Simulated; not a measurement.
# Sb2Rh2Y, a composed functional: a self-consistent calculation at fixed positions

Program: an electronic-structure code (development build), plane waves with its own PAW datasets. The cell is a known structure type with other elements put in, at an estimated volume. It was generated, and needn't be a real material.

## Input

Lengths are in Å, energies in eV and positions fractional. Keys for the starting density, mixing and convergence are left out.

```yaml
crystal:
  lattice:
    - [0.0, 4.24051561, 0.0]
    - [4.24051561, 0.0, 0.0]
    - [2.1202573, 2.1202573, -5.12729878]
  atoms:
    - { symbol: Sb, position: [0.375, 0.375, 0.25] }
    - { symbol: Sb, position: [0.625, 0.625, 0.75] }
    - { symbol: Rh, position: [0.75, 0.25, 0.5] }
    - { symbol: Rh, position: [0.25, 0.75, 0.5] }
    - { symbol: "Y", position: [0.0, 0.0, 0.0] }
kpoints:
  mp_grid: { grid: [5, 5, 4], shift: [0.0, 0.0, 0.0] }
magnetization:
  spin_polarized: false
scf:
  occupations: { method: gaussian, width: 0.1457 }
  lower_state_search: "off"
hamiltonian:
  pseudopotentials: { kind: paw }
  xc: { exchange: { rpbe: 0.24, pbe: 0.76 }, correlation: pbe }
basis:
  ecutwfc: 420
```

## Result

- Free energy: -29634.7373 eV per cell, -5926.9475 eV per atom (its zero depends on the PAW datasets)
- Energy extrapolated to zero smearing: -29634.7201 eV per cell
- Valence electrons: 75
- k-points at the start of the run: 33
- Spin: not polarised

Electrons near each atom are the smooth valence density's integral over a sphere (radii in Å: Sb 1.40, Rh 1.40, Y 1.40). The spheres may overlap, only waves up to 11 Å⁻¹ are summed, and the values aren't ionic charges.

| Atom | Electrons |
|---|---|
| Sb 1 | 13.73 |
| Sb 2 | 13.73 |
| Rh 3 | 16.73 |
| Rh 4 | 16.73 |
| Y 5 | 8.87 |

Long-wave Fourier components of the smooth valence density, as its integral over the cell times exp(-iG·r), in electrons:

| h k l | d, Å | Re | Im |
|---|---|---|---|
| 0 0 1 | 5.127 | -20.7 | 0.00 |
| 0 1 1 | 3.919 | -8.35 | 0.00 |
| 1 0 1 | 3.919 | -8.35 | 0.00 |
| 0 1 0 | 3.919 | -8.34 | 0.00 |
| 1 0 0 | 3.919 | -8.34 | 0.00 |
| 1 1 1 | 2.998 | 1.36 | 0.00 |
| 1 -1 0 | 2.998 | 1.36 | 0.00 |
| 0 1 2 | 2.661 | 15.7 | 0.00 |
| 0 1 -1 | 2.661 | 15.7 | 0.00 |
| 1 0 2 | 2.661 | 15.7 | 0.00 |
| 1 0 -1 | 2.661 | 15.7 | 0.00 |
| 1 1 0 | 2.588 | 23.0 | 0.00 |
| 1 1 2 | 2.588 | 23.0 | 0.00 |
| 1 -1 1 | 2.588 | 23.0 | 0.00 |

This state isn't known to be the ground state.
